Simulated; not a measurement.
# Se2Fe2O2As2, PBEsol: a self-consistent calculation at fixed positions

Program: an electronic-structure code (development build), plane waves with its own PAW datasets. The cell is a known structure type with other elements put in, at an estimated volume. It was generated, and needn't be a real material.

## Input

Lengths are in Å, energies in eV and positions fractional. Keys for the starting density, mixing and convergence are left out.

```yaml
crystal:
  lattice:
    - [3.90621, 0.0, 0.0]
    - [0.0, 3.90621, 0.0]
    - [0.0, 0.0, 8.425063]
  atoms:
    - { symbol: Se, position: [0.25, 0.25, 0.1399] }
    - { symbol: Se, position: [0.75, 0.75, 0.8601] }
    - { symbol: Fe, position: [0.75, 0.25, 0.5] }
    - { symbol: Fe, position: [0.25, 0.75, 0.5] }
    - { symbol: O, position: [0.75, 0.25, 0.0] }
    - { symbol: O, position: [0.25, 0.75, 0.0] }
    - { symbol: As, position: [0.25, 0.25, 0.6565] }
    - { symbol: As, position: [0.75, 0.75, 0.3435] }
kpoints:
  mp_grid: { grid: [5, 5, 2], shift: [0.5, 0.5, 0.0] }
magnetization:
  spin_polarized: false
scf:
  occupations: { method: fermi_dirac }
  lower_state_search: "off"
hamiltonian:
  pseudopotentials: { kind: paw }
  xc: pbesol
basis:
  ecutwfc: 420
```

## Result

- Free energy: -30486.2441 eV per cell, -3810.7805 eV per atom (its zero depends on the PAW datasets)
- Energy extrapolated to zero smearing: -30486.1002 eV per cell
- Valence electrons: 106
- k-points at the start of the run: 12
- Spin: not polarised

Electrons near each atom are the smooth valence density's integral over a sphere (radii in Å: Se 1.40, Fe 1.40, O 0.95, As 1.40). The spheres may overlap, only waves up to 11 Å⁻¹ are summed, and the values aren't ionic charges.

| Atom | Electrons |
|---|---|
| Se 1 | 14.56 |
| Se 2 | 14.56 |
| Fe 3 | 15.93 |
| Fe 4 | 15.93 |
| O 5 | 5.38 |
| O 6 | 5.38 |
| As 7 | 14.25 |
| As 8 | 14.25 |

Long-wave Fourier components of the smooth valence density, as its integral over the cell times exp(-iG·r), in electrons:

| h k l | d, Å | Re | Im |
|---|---|---|---|
| 0 0 1 | 8.425 | -15.4 | 0.00 |
| 0 0 2 | 4.213 | 22.9 | 0.00 |
| 0 1 1 | 3.544 | 0.26 | 0.00 |
| 0 1 -1 | 3.544 | -0.26 | 0.00 |
| 1 0 1 | 3.544 | 0.26 | 0.00 |
| 1 0 -1 | 3.544 | -0.26 | 0.00 |
| 0 1 2 | 2.864 | -38.3 | 0.00 |
| 0 1 -2 | 2.864 | 38.3 | 0.00 |
| 1 0 2 | 2.864 | -38.3 | 0.00 |
| 1 0 -2 | 2.864 | 38.3 | 0.00 |
| 0 0 3 | 2.808 | -12.9 | 0.00 |
| 1 1 0 | 2.762 | -9.26 | 0.00 |
| 1 -1 0 | 2.762 | 9.26 | 0.00 |
| 1 1 1 | 2.625 | -15.4 | 0.00 |

This state isn't known to be the ground state.
